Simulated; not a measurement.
# CSm2NiO5, PBE: a self-consistent calculation at fixed positions

Program: an electronic-structure code (development build), plane waves with its own PAW datasets. The cell is a known structure type with other elements put in, at an estimated volume. It was generated, and needn't be a real material.

## Input

Lengths are in Å, energies in eV and positions fractional. Keys for the starting density, mixing and convergence are left out.

```yaml
crystal:
  lattice:
    - [0.0, 5.459482, 0.0]
    - [3.537001, 0.0, 0.0]
    - [1.768501, 2.729741, -5.371201]
  atoms:
    - { symbol: C, position: [0.0, 0.0, 0.0] }
    - { symbol: Sm, position: [0.7025, 0.2025, 0.595] }
    - { symbol: Sm, position: [0.2975, 0.7975, 0.405] }
    - { symbol: Ni, position: [0.5, 0.5, 0.0] }
    - { symbol: O, position: [0.115, 0.354, 0.292] }
    - { symbol: O, position: [0.593, 0.354, 0.292] }
    - { symbol: O, position: [0.885, 0.646, 0.708] }
    - { symbol: O, position: [0.407, 0.646, 0.708] }
    - { symbol: O, position: [0.5, 0.0, 0.0] }
kpoints:
  mp_grid: { grid: [4, 5, 4], shift: [0.0, 0.0, 0.0] }
magnetization:
  spin_polarized: false
scf:
  occupations: { method: fermi_dirac, width: 0.0137 }
  lower_state_search: "off"
hamiltonian:
  pseudopotentials: { kind: paw }
  xc: pbe
basis:
  ecutwfc: 420
```

## Result

- Free energy: -25404.5353 eV per cell, -2822.7261 eV per atom (its zero depends on the PAW datasets)
- Energy extrapolated to zero smearing: -25404.5207 eV per cell
- Valence electrons: 84
- k-points at the start of the run: 27
- Spin: not polarised

Electrons near each atom are the smooth valence density's integral over a sphere (radii in Å: C 1.06, Sm 1.40, Ni 1.38, O 0.95). The spheres may overlap, only waves up to 11 Å⁻¹ are summed, and the values aren't ionic charges.

| Atom | Electrons |
|---|---|
| C 1 | 2.83 |
| Sm 2 | 14.19 |
| Sm 3 | 14.19 |
| Ni 4 | 18.92 |
| O 5 | 5.68 |
| O 6 | 5.68 |
| O 7 | 5.68 |
| O 8 | 5.68 |
| O 9 | 5.86 |

Long-wave Fourier components of the smooth valence density, as its integral over the cell times exp(-iG·r), in electrons:

| h k l | d, Å | Re | Im |
|---|---|---|---|
| 0 0 1 | 5.371 | -1.88 | 0.00 |
| 1 0 0 | 4.867 | -26.2 | 0.00 |
| 1 0 1 | 4.867 | -26.2 | 0.00 |
| 0 1 0 | 3.360 | -13.0 | 0.00 |
| 0 1 1 | 3.360 | -13.0 | 0.00 |
| 1 0 2 | 2.994 | -1.17 | 0.00 |
| 1 0 -1 | 2.994 | -1.17 | 0.00 |
| 1 1 1 | 2.969 | -4.91 | 0.00 |
| 1 -1 0 | 2.969 | -4.91 | 0.00 |
| 2 0 1 | 2.730 | 18.0 | 0.00 |
| 0 0 2 | 2.686 | 9.99 | 0.00 |
| 1 1 0 | 2.598 | 22.2 | 0.00 |
| 1 1 2 | 2.598 | 22.2 | 0.00 |
| 1 -1 1 | 2.598 | 22.2 | 0.00 |

This state isn't known to be the ground state.
